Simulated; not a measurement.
# Rh4Ba2B4, r2SCAN +U: a self-consistent calculation at fixed positions

Program: an electronic-structure code (development build), plane waves with its own PAW datasets. The cell is a slab in vacuum. It was generated, and needn't be a real material.

## Input

Lengths are in Å, energies in eV and positions fractional. Keys for the starting density, mixing and convergence are left out.

```yaml
crystal:
  lattice:
    - [3.979817, 0.0, 0.0]
    - [0.076715, 3.862847, 0.0]
    - [0.0, 0.0, 26.11484549]
  atoms:
    - { symbol: Rh, position: [0.122104, 0.504014, 0.43761785] }
    - { symbol: Rh, position: [0.645874, 0.005592, 0.648644] }
    - { symbol: Rh, position: [0.574996, 0.106008, 0.42765222] }
    - { symbol: Rh, position: [0.103539, 0.48299, 0.64721785] }
    - { symbol: Ba, position: [0.103682, 0.069532, 0.32548537] }
    - { symbol: Ba, position: [0.585756, 0.503293, 0.53023126] }
    - { symbol: B, position: [0.583783, 0.532717, 0.40659308] }
    - { symbol: B, position: [0.103083, 0.0164, 0.61842535] }
    - { symbol: B, position: [0.046468, 0.029473, 0.45513423] }
    - { symbol: B, position: [0.52325, 0.454727, 0.67451464] }
kpoints:
  mp_grid: { grid: [5, 5, 1], shift: [0.0, 0.0, 0.0] }
magnetization:
  spin_polarized: false
scf:
  occupations: { method: gaussian, width: 0.0327 }
  lower_state_search: "off"
hamiltonian:
  pseudopotentials: { kind: paw }
  xc: r2scan
  hubbard:
    projectors: all-electron-ortho-atomic
    sites: [{ species: Rh, l: d, u: 1.94, j: 0.98 }]
efield:
  axis: 3
  dipole_correction: true
basis:
  ecutwfc: 500
```

## Result

- Free energy: -38212.9641 eV per cell, -3821.2964 eV per atom (its zero depends on the PAW datasets)
- Energy extrapolated to zero smearing: -38212.9627 eV per cell
- Valence electrons: 100
- k-points at the start of the run: 13
- Spin: not polarised

Electrons near each atom are the smooth valence density's integral over a sphere (radii in Å: Rh 1.40, Ba 1.40, B 1.15). The spheres may overlap, only waves up to 11 Å⁻¹ are summed, and the values aren't ionic charges.

| Atom | Electrons |
|---|---|
| Rh 1 | 17.07 |
| Rh 2 | 16.74 |
| Rh 3 | 17.18 |
| Rh 4 | 16.87 |
| Ba 5 | 7.36 |
| Ba 6 | 7.41 |
| B 7 | 3.53 |
| B 8 | 3.06 |
| B 9 | 3.21 |
| B 10 | 3.27 |

Eigenvalues of the Hubbard occupation matrices (for one spin):

- Rh 1 4d: 0.77 0.80 0.84 0.86 0.90
- Rh 2 4d: 0.76 0.80 0.83 0.84 0.88
- Rh 3 4d: 0.77 0.80 0.83 0.87 0.89
- Rh 4 4d: 0.76 0.80 0.82 0.83 0.89

Long-wave Fourier components of the smooth valence density, as its integral over the cell times exp(-iG·r), in electrons:

| h k l | d, Å | Re | Im |
|---|---|---|---|
| 0 0 1 | 26.115 | -74.0 | 8.52 |
| 0 0 2 | 13.057 | 17.8 | -3.84 |
| 0 0 3 | 8.705 | 24.9 | -16.7 |
| 0 0 4 | 6.529 | -30.4 | 40.5 |
| 0 0 5 | 5.223 | 10.6 | -48.6 |
| 0 0 6 | 4.353 | 5.72 | 31.7 |
| 1 0 0 | 3.979 | -0.40 | -1.57 |
| 1 0 1 | 3.934 | -2.96 | -0.14 |
| 1 0 -1 | 3.934 | 7.11 | 1.99 |
| 0 1 0 | 3.863 | -3.16 | -12.1 |
| 0 1 1 | 3.821 | 1.89 | 5.21 |
| 0 1 -1 | 3.821 | 7.90 | 13.1 |
| 1 0 2 | 3.806 | 0.65 | -0.56 |
| 1 0 -2 | 3.806 | -10.8 | 0.79 |

This state isn't known to be the ground state.
